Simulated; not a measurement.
# NaCoZr2F11, PBE: a self-consistent calculation at fixed positions

Program: an electronic-structure code (development build), plane waves with its own PAW datasets. The cell is strained, with displaced atoms. It was generated, and needn't be a real material.

## Input

Lengths are in Å, energies in eV and positions fractional. Keys for the starting density, mixing and convergence are left out.

```yaml
crystal:
  lattice:
    - [4.653171, 3.440062, 0.03086]
    - [4.500908, -3.234689, 0.044185]
    - [3.404641, 0.091452, -7.121822]
  atoms:
    - { symbol: Na, position: [0.002303, 0.992845, 0.023732] }
    - { symbol: Co, position: [0.979709, 0.981724, 0.524914] }
    - { symbol: Zr, position: [0.487499, 0.496668, 0.777817] }
    - { symbol: Zr, position: [0.53612, 0.493751, 0.227447] }
    - { symbol: F, position: [0.487803, 0.501001, 0.51618] }
    - { symbol: F, position: [0.303902, 0.697086, 0.009881] }
    - { symbol: F, position: [0.683877, 0.297229, 0.001856] }
    - { symbol: F, position: [0.26756, 0.277261, 0.327361] }
    - { symbol: F, position: [0.749894, 0.721814, 0.641382] }
    - { symbol: F, position: [0.267119, 0.266111, 0.860364] }
    - { symbol: F, position: [0.750761, 0.727323, 0.12245] }
    - { symbol: F, position: [0.21058, 0.809008, 0.690054] }
    - { symbol: F, position: [0.210571, 0.75768, 0.276656] }
    - { symbol: F, position: [0.786765, 0.215885, 0.301957] }
    - { symbol: F, position: [0.813954, 0.212497, 0.672462] }
kpoints:
  mp_grid: { grid: [4, 4, 3], shift: [0.5, 0.5, 0.5] }
magnetization:
  spin_polarized: false
scf:
  occupations: { method: fermi_dirac }
  lower_state_search: "off"
hamiltonian:
  pseudopotentials: { kind: paw }
  xc: pbe
basis:
  ecutwfc: 420
```

## Result

- Free energy: -23886.4679 eV per cell, -1592.4312 eV per atom (its zero depends on the PAW datasets)
- Energy extrapolated to zero smearing: -23886.3513 eV per cell
- Valence electrons: 127
- k-points at the start of the run: 24
- Spin: not polarised

Electrons near each atom are the smooth valence density's integral over a sphere (radii in Å: Na 1.40, Co 1.39, Zr 1.40, F 0.96). The spheres may overlap, only waves up to 11 Å⁻¹ are summed, and the values aren't ionic charges.

| Atom | Electrons |
|---|---|
| Na 1 | 8.65 |
| Co 2 | 16.36 |
| Zr 3 | 10.36 |
| Zr 4 | 10.79 |
| F 5 | 6.76 |
| F 6 | 6.74 |
| F 7 | 6.75 |
| F 8 | 6.70 |
| F 9 | 6.73 |
| F 10 | 6.76 |
| F 11 | 6.79 |
| F 12 | 6.72 |
| F 13 | 6.73 |
| F 14 | 6.80 |
| F 15 | 6.74 |

Long-wave Fourier components of the smooth valence density, as its integral over the cell times exp(-iG·r), in electrons:

| h k l | d, Å | Re | Im |
|---|---|---|---|
| 0 0 1 | 7.149 | -4.69 | 0.23 |
| 1 0 0 | 5.298 | -0.24 | 2.01 |
| 0 1 0 | 5.099 | -3.68 | 1.35 |
| 1 0 1 | 4.956 | -9.33 | -2.12 |
| 0 1 1 | 4.772 | -9.67 | 2.49 |
| 1 1 1 | 4.507 | -6.60 | -1.59 |
| 1 1 0 | 4.143 | 54.9 | 4.49 |
| 1 0 -1 | 3.788 | -10.0 | -4.51 |
| 0 1 -1 | 3.723 | -7.06 | -2.94 |
| 0 0 2 | 3.575 | 0.64 | -12.3 |
| 1 1 2 | 3.551 | 5.91 | -5.92 |
| 1 0 2 | 3.432 | 38.8 | -2.50 |
| 0 1 2 | 3.362 | 42.7 | -2.69 |
| 1 -1 0 | 3.335 | 32.2 | -1.94 |

This state isn't known to be the ground state.
